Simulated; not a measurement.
# Si16Sr8, r2SCAN: a self-consistent calculation at fixed positions

Program: an electronic-structure code (development build), plane waves with its own PAW datasets. The cell is a crystal's, with a point defect. It was generated, and needn't be a real material.

## Input

Lengths are in Å, energies in eV and positions fractional. Keys for the starting density, mixing and convergence are left out.

```yaml
crystal:
  lattice:
    - [2.117606, 6.999897, 7.057909]
    - [9.057229, -0.213467, 0.017199]
    - [2.197542, 2.207785, -6.962729]
  atoms:
    - { symbol: Si, position: [0.19728, 0.131608, 0.370617] }
    - { symbol: Si, position: [0.217542, 0.595975, 0.346734] }
    - { symbol: Si, position: [0.708456, 0.350065, 0.886031] }
    - { symbol: Si, position: [0.713545, 0.80451, 0.927163] }
    - { symbol: Si, position: [0.067495, 0.303394, 0.751305] }
    - { symbol: Si, position: [0.08141, 0.772275, 0.760026] }
    - { symbol: Si, position: [0.559867, 0.059226, 0.2288] }
    - { symbol: Si, position: [0.597344, 0.541314, 0.265473] }
    - { symbol: Si, position: [0.134957, 0.372214, 0.462257] }
    - { symbol: Si, position: [0.174122, 0.841901, 0.485686] }
    - { symbol: Si, position: [0.663317, 0.082101, 0.974696] }
    - { symbol: Si, position: [0.662126, 0.60924, 0.988404] }
    - { symbol: Sr, position: [0.267279, 0.145907, 0.101097] }
    - { symbol: Si, position: [0.299422, 0.627831, 0.109151] }
    - { symbol: Si, position: [0.803036, 0.391502, 0.599107] }
    - { symbol: Si, position: [0.794469, 0.91225, 0.621067] }
    - { symbol: Sr, position: [0.968037, 0.030879, 0.993504] }
    - { symbol: Sr, position: [0.006926, 0.499741, 0.998994] }
    - { symbol: Si, position: [0.500023, 0.256195, 0.526016] }
    - { symbol: Sr, position: [0.508624, 0.707894, 0.492156] }
    - { symbol: Sr, position: [0.405354, 0.427178, 0.9003] }
    - { symbol: Sr, position: [0.38045, 0.946574, 0.844683] }
    - { symbol: Sr, position: [0.877556, 0.165338, 0.398589] }
    - { symbol: Sr, position: [0.862511, 0.66337, 0.380986] }
kpoints:
  mp_grid: { grid: [2, 3, 3], shift: [0.0, 0.0, 0.0] }
magnetization:
  spin_polarized: false
scf:
  occupations: { method: fermi_dirac }
  lower_state_search: "off"
hamiltonian:
  pseudopotentials: { kind: paw }
  xc: r2scan
basis:
  ecutwfc: 500
```

## Result

- Free energy: -38662.5255 eV per cell, -1610.9386 eV per atom (its zero depends on the PAW datasets)
- Energy extrapolated to zero smearing: -38662.3761 eV per cell
- Valence electrons: 144
- k-points at the start of the run: 10
- Spin: not polarised

Electrons near each atom are the smooth valence density's integral over a sphere (radii in Å: Si 1.40, Sr 1.40). The spheres may overlap, only waves up to 11 Å⁻¹ are summed, and the values aren't ionic charges.

| Atom | Electrons |
|---|---|
| Si 1 | 3.41 |
| Si 2 | 3.33 |
| Si 3 | 3.18 |
| Si 4 | 3.64 |
| Si 5 | 3.53 |
| Si 6 | 3.17 |
| Si 7 | 3.21 |
| Si 8 | 3.38 |
| Si 9 | 3.27 |
| Si 10 | 3.10 |
| Si 11 | 3.23 |
| Si 12 | 3.74 |
| Sr 13 | 8.58 |
| Si 14 | 3.37 |
| Si 15 | 3.40 |
| Si 16 | 3.06 |
| Sr 17 | 8.08 |
| Sr 18 | 8.11 |
| Si 19 | 2.61 |
| Sr 20 | 8.07 |
| Sr 21 | 8.06 |
| Sr 22 | 8.05 |
| Sr 23 | 8.07 |
| Sr 24 | 8.12 |

Long-wave Fourier components of the smooth valence density, as the integral over the cell of the density times exp(-iG·r), in electrons:

| h k l | d, Å | Re | Im |
|---|---|---|---|
| 1 0 0 | 8.880 | 4.23 | -1.29 |
| 0 1 0 | 8.197 | -1.34 | -2.03 |
| 1 1 0 | 7.379 | -3.81 | -9.51 |
| 1 0 -1 | 6.988 | -2.64 | -4.19 |
| 0 0 1 | 6.522 | 9.60 | -2.93 |
| 0 1 1 | 6.466 | 1.94 | -7.49 |
| 1 -1 -1 | 5.765 | 2.81 | -0.38 |
| 1 -1 0 | 5.215 | 6.05 | 3.63 |
| 1 1 -1 | 4.961 | -4.30 | 2.20 |
| 2 0 -1 | 4.833 | 3.72 | -5.83 |
| 1 1 1 | 4.816 | -6.39 | 8.83 |
| 2 1 0 | 4.602 | -3.52 | 8.42 |
| 2 0 0 | 4.440 | 5.31 | 12.6 |
| 1 0 1 | 4.389 | 0.58 | -13.8 |

This state isn't known to be the ground state.
